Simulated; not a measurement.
# La3Mg3Tl3, r2SCAN: a self-consistent calculation at fixed positions

Program: an electronic-structure code (development build), plane waves with its own PAW datasets. The cell is disordered. It was generated, and needn't be a real material.

## Input

Lengths are in Å, energies in eV and positions fractional. Keys for the starting density, mixing and convergence are left out.

```yaml
crystal:
  lattice:
    - [6.385194, 0.892929, -0.320713]
    - [0.389885, 6.781766, -0.536498]
    - [0.073649, -1.466957, 6.252225]
  atoms:
    - { symbol: La, position: [0.248208, 0.951295, 0.894287] }
    - { symbol: La, position: [0.709208, 0.553996, 0.952973] }
    - { symbol: La, position: [0.71978, 0.101157, 0.185749] }
    - { symbol: Mg, position: [0.604683, 0.105614, 0.694634] }
    - { symbol: Mg, position: [0.635131, 0.583294, 0.464374] }
    - { symbol: Mg, position: [0.949391, 0.814904, 0.478975] }
    - { symbol: Tl, position: [0.32907, 0.907942, 0.378635] }
    - { symbol: Tl, position: [0.039886, 0.306282, 0.559956] }
    - { symbol: Tl, position: [0.259283, 0.48244, 0.241393] }
kpoints:
  mp_grid: { grid: [3, 3, 3], shift: [0.0, 0.0, 0.5] }
magnetization:
  spin_polarized: false
scf:
  occupations: { method: fermi_dirac }
  lower_state_search: "off"
hamiltonian:
  pseudopotentials: { kind: paw }
  xc: r2scan
basis:
  ecutwfc: 500
```

## Result

- Free energy: -58948.0632 eV per cell, -6549.7848 eV per atom (its zero depends on the PAW datasets)
- Energy extrapolated to zero smearing: -58947.9505 eV per cell
- Valence electrons: 102
- k-points at the start of the run: 14
- Spin: not polarised

Electrons near each atom are the smooth valence density's integral over a sphere (radii in Å: La 1.40, Mg 1.40, Tl 1.40). The spheres may overlap, only waves up to 11 Å⁻¹ are summed, and the values aren't ionic charges.

| Atom | Electrons |
|---|---|
| La 1 | 8.21 |
| La 2 | 8.21 |
| La 3 | 8.27 |
| Mg 4 | 8.99 |
| Mg 5 | 9.03 |
| Mg 6 | 9.02 |
| Tl 7 | 11.55 |
| Tl 8 | 11.36 |
| Tl 9 | 11.36 |

Long-wave Fourier components of the smooth valence density, as its integral over the cell times exp(-iG·r), in electrons:

| h k l | d, Å | Re | Im |
|---|---|---|---|
| 0 1 0 | 6.379 | 4.21 | 1.97 |
| 1 0 0 | 6.327 | -3.43 | -0.43 |
| 0 0 1 | 6.120 | -20.6 | -9.38 |
| 0 1 -1 | 5.263 | -7.83 | -10.4 |
| 1 1 0 | 4.981 | -0.48 | -7.44 |
| 1 0 -1 | 4.419 | 1.78 | -1.01 |
| 1 1 -1 | 4.412 | -3.80 | 8.88 |
| 1 0 1 | 4.379 | -16.9 | 2.64 |
| 1 -1 0 | 4.124 | -5.45 | -1.64 |
| 0 1 1 | 3.879 | 6.54 | 3.59 |
| 1 -1 1 | 3.758 | 5.80 | -5.87 |
| 1 1 1 | 3.478 | 9.51 | -2.03 |
| 0 2 -1 | 3.251 | 5.14 | -0.47 |
| 0 2 0 | 3.189 | 13.2 | 1.09 |

This state isn't known to be the ground state.
